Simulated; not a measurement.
# Ba2Co2S4, r2SCAN +U: a self-consistent calculation at fixed positions

Program: an electronic-structure code (development build), plane waves with its own PAW datasets. The cell is strained, with displaced atoms. It was generated, and needn't be a real material.

## Input

Lengths are in Å, energies in eV and positions fractional. Keys for the starting density, mixing and convergence are left out.

```yaml
crystal:
  lattice:
    - [4.639712, 0.000957, -0.005529]
    - [0.00187, 9.066306, -0.00584]
    - [-0.040326, -0.002993, 4.638327]
  atoms:
    - { symbol: Ba, position: [0.752089, 0.194945, 0.782107] }
    - { symbol: Ba, position: [0.231022, 0.786684, 0.274402] }
    - { symbol: Co, position: [0.770573, 0.592638, 0.80442] }
    - { symbol: Co, position: [0.23721, 0.396919, 0.256827] }
    - { symbol: S, position: [0.741717, 0.82099, 0.709612] }
    - { symbol: S, position: [0.238586, 0.158346, 0.257864] }
    - { symbol: S, position: [0.802041, 0.495166, 0.258661] }
    - { symbol: S, position: [0.260082, 0.505508, 0.754935] }
kpoints:
  mp_grid: { grid: [4, 2, 4], shift: [0.0, 0.5, 0.0] }
magnetization:
  spin_polarized: true
scf:
  occupations: { method: fermi_dirac, width: 0.0969 }
hamiltonian:
  pseudopotentials: { kind: paw }
  xc: r2scan
  hubbard: { projectors: atomic, sites: [{ species: Co, l: d, u_eff: 1.52 }] }
basis:
  ecutwfc: 500
```

## Result

- Free energy: -25824.7810 eV per cell, -3228.0976 eV per atom (its zero depends on the PAW datasets)
- Energy extrapolated to zero smearing: -25824.7677 eV per cell
- Valence electrons: 78
- k-points at the start of the run: 16
- Spin: collinear
- Total spin moment of the cell: about 0.0 μB

Electrons near each atom are the smooth valence density's integral over a sphere (radii in Å: Ba 1.40, Co 1.39, S 1.32). The spheres may overlap, only waves up to 11 Å⁻¹ are summed, and the values aren't ionic charges. The spin moments are the program's own, from other spheres that don't overlap.

| Atom | Electrons | Spin moment, μB |
|---|---|---|
| Ba 1 | 7.31 | -0.01 |
| Ba 2 | 7.33 | 0.01 |
| Co 3 | 16.58 | -2.28 |
| Co 4 | 16.54 | 2.29 |
| S 5 | 5.49 | -0.05 |
| S 6 | 5.44 | 0.04 |
| S 7 | 5.50 | 0.01 |
| S 8 | 5.43 | 0.00 |

Long-wave Fourier components of the smooth valence density, as the integral over the cell of the density times exp(-iG·r), in electrons:

| h k l | d, Å | Re | Im |
|---|---|---|---|
| 0 1 0 | 9.066 | -27.4 | -0.20 |
| 1 0 0 | 4.639 | 5.08 | -0.26 |
| 0 0 1 | 4.638 | 3.14 | -1.06 |
| 0 2 0 | 4.533 | 3.96 | -1.11 |
| 0 1 -1 | 4.131 | 9.27 | 0.21 |
| 1 1 0 | 4.131 | -16.1 | 0.28 |
| 1 -1 0 | 4.130 | 9.65 | -0.53 |
| 0 1 1 | 4.127 | -16.8 | 0.61 |
| 1 0 -1 | 3.296 | 33.5 | 6.91 |
| 1 0 1 | 3.264 | -32.4 | 3.93 |
| 0 2 -1 | 3.244 | -21.1 | -6.95 |
| 1 2 0 | 3.243 | 24.1 | 0.59 |
| 1 -2 0 | 3.242 | -21.6 | 1.85 |
| 0 2 1 | 3.240 | 25.1 | -4.57 |

This state isn't known to be the ground state.
